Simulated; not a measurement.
# CsHgBr3, r2SCAN: a self-consistent calculation at fixed positions

Program: an electronic-structure code (development build), plane waves with its own PAW datasets. The cell is a known structure type with other elements put in, at an estimated volume. It was generated, and needn't be a real material.

## Input

Lengths are in Å, energies in eV and positions fractional. Keys for the starting density, mixing and convergence are left out.

```yaml
crystal:
  lattice:
    - [5.689308, 0.0, 0.0]
    - [0.0, 5.689308, 0.0]
    - [0.0, 0.0, 5.689308]
  atoms:
    - { symbol: Cs, position: [0.0, 0.0, 0.0] }
    - { symbol: Hg, position: [0.5, 0.5, 0.5] }
    - { symbol: Br, position: [0.0, 0.5, 0.5] }
    - { symbol: Br, position: [0.5, 0.0, 0.5] }
    - { symbol: Br, position: [0.5, 0.5, 0.0] }
kpoints:
  mp_grid: { grid: [3, 3, 3], shift: [0.5, 0.5, 0.5] }
magnetization:
  spin_polarized: false
scf:
  occupations: { method: fermi_dirac, width: 0.0655 }
  lower_state_search: "off"
hamiltonian:
  pseudopotentials: { kind: paw }
  xc: r2scan
basis:
  ecutwfc: 500
```

## Result

- Free energy: -27898.1237 eV per cell, -5579.6247 eV per atom (its zero depends on the PAW datasets)
- Energy extrapolated to zero smearing: -27898.1234 eV per cell
- Valence electrons: 50
- k-points at the start of the run: 4
- Spin: not polarised

Electrons near each atom are the smooth valence density's integral over a sphere (radii in Å: Cs 1.40, Hg 1.40, Br 1.40). The spheres may overlap, only waves up to 11 Å⁻¹ are summed, and the values aren't ionic charges.

| Atom | Electrons |
|---|---|
| Cs 1 | 6.66 |
| Hg 2 | 18.36 |
| Br 3 | 6.06 |
| Br 4 | 6.06 |
| Br 5 | 6.06 |

Long-wave Fourier components of the smooth valence density, as its integral over the cell times exp(-iG·r), in electrons:

| h k l | d, Å | Re | Im |
|---|---|---|---|
| 0 0 1 | 5.689 | -16.4 | 0.00 |
| 0 1 0 | 5.689 | -16.4 | 0.00 |
| 1 0 0 | 5.689 | -16.4 | 0.00 |
| 0 1 1 | 4.023 | 15.3 | 0.00 |
| 0 1 -1 | 4.023 | 15.3 | 0.00 |
| 1 0 1 | 4.023 | 15.3 | 0.00 |
| 1 0 -1 | 4.023 | 15.3 | 0.00 |
| 1 1 0 | 4.023 | 15.3 | 0.00 |
| 1 -1 0 | 4.023 | 15.3 | 0.00 |
| 1 1 1 | 3.285 | 0.23 | 0.00 |
| 1 1 -1 | 3.285 | 0.23 | 0.00 |
| 1 -1 1 | 3.285 | 0.23 | 0.00 |
| 1 -1 -1 | 3.285 | 0.23 | 0.00 |
| 0 0 2 | 2.845 | 22.3 | 0.00 |

This state isn't known to be the ground state.
